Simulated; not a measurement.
# B2N4Li6, PBE: a self-consistent calculation at fixed positions

Program: an electronic-structure code (development build), plane waves with its own PAW datasets. The cell is disordered. It was generated, and needn't be a real material.

## Input

Lengths are in Å, energies in eV and positions fractional. Keys for the starting density, mixing and convergence are left out.

```yaml
crystal:
  lattice:
    - [4.765179, 0.630317, -0.306187]
    - [0.365986, 5.054166, 0.062567]
    - [-0.093807, -0.447093, 4.9834]
  atoms:
    - { symbol: B, position: [0.686661, 0.806631, 0.611916] }
    - { symbol: B, position: [0.38527, 0.704562, 0.387551] }
    - { symbol: "N", position: [0.095943, 0.436987, 0.544969] }
    - { symbol: "N", position: [0.90967, 0.826912, 0.920029] }
    - { symbol: "N", position: [0.051964, 0.780206, 0.544262] }
    - { symbol: "N", position: [0.568327, 0.850243, 0.15286] }
    - { symbol: Li, position: [0.468275, 0.178282, 0.433048] }
    - { symbol: Li, position: [0.591127, 0.173746, 0.923009] }
    - { symbol: Li, position: [0.099269, 0.123516, 0.79037] }
    - { symbol: Li, position: [0.096755, 0.495675, 0.136027] }
    - { symbol: Li, position: [0.958868, 0.103185, 0.299724] }
    - { symbol: Li, position: [0.390403, 0.643642, 0.822644] }
kpoints:
  mp_grid: { grid: [4, 4, 4], shift: [0.0, 0.0, 0.5] }
magnetization:
  spin_polarized: false
scf:
  occupations: { method: fermi_dirac }
  lower_state_search: "off"
hamiltonian:
  pseudopotentials: { kind: paw }
  xc: pbe
basis:
  ecutwfc: 420
```

## Result

- Free energy: -3069.3967 eV per cell, -255.7831 eV per atom (its zero depends on the PAW datasets)
- Energy extrapolated to zero smearing: -3069.3374 eV per cell
- Valence electrons: 44
- k-points at the start of the run: 32
- Spin: not polarised

Electrons near each atom are the smooth valence density's integral over a sphere (radii in Å: B 1.15, N 1.02, Li 1.40). The spheres may overlap, only waves up to 11 Å⁻¹ are summed, and the values aren't ionic charges.

| Atom | Electrons |
|---|---|
| B 1 | 2.73 |
| B 2 | 2.70 |
| N 3 | 4.63 |
| N 4 | 4.60 |
| N 5 | 4.79 |
| N 6 | 4.60 |
| Li 7 | 3.26 |
| Li 8 | 3.10 |
| Li 9 | 3.19 |
| Li 10 | 3.16 |
| Li 11 | 3.01 |
| Li 12 | 3.35 |

Long-wave Fourier components of the smooth valence density, as its integral over the cell times exp(-iG·r), in electrons:

| h k l | d, Å | Re | Im |
|---|---|---|---|
| 0 0 1 | 4.973 | -2.98 | 1.41 |
| 0 1 0 | 4.955 | 3.45 | 8.70 |
| 1 0 0 | 4.703 | 4.67 | -1.99 |
| 1 1 0 | 3.802 | -4.56 | 6.72 |
| 0 1 -1 | 3.622 | 4.46 | 1.92 |
| 1 0 -1 | 3.562 | -4.35 | 1.41 |
| 0 1 1 | 3.408 | 2.67 | 0.53 |
| 1 0 1 | 3.289 | -2.48 | 8.27 |
| 1 1 -1 | 3.197 | 2.75 | -2.53 |
| 1 -1 0 | 3.120 | -0.27 | 5.57 |
| 1 1 1 | 2.870 | -1.75 | 2.16 |
| 1 -1 -1 | 2.661 | -1.50 | -1.69 |
| 1 -1 1 | 2.626 | 4.78 | 4.23 |
| 0 0 2 | 2.487 | 3.34 | 0.88 |

This state isn't known to be the ground state.
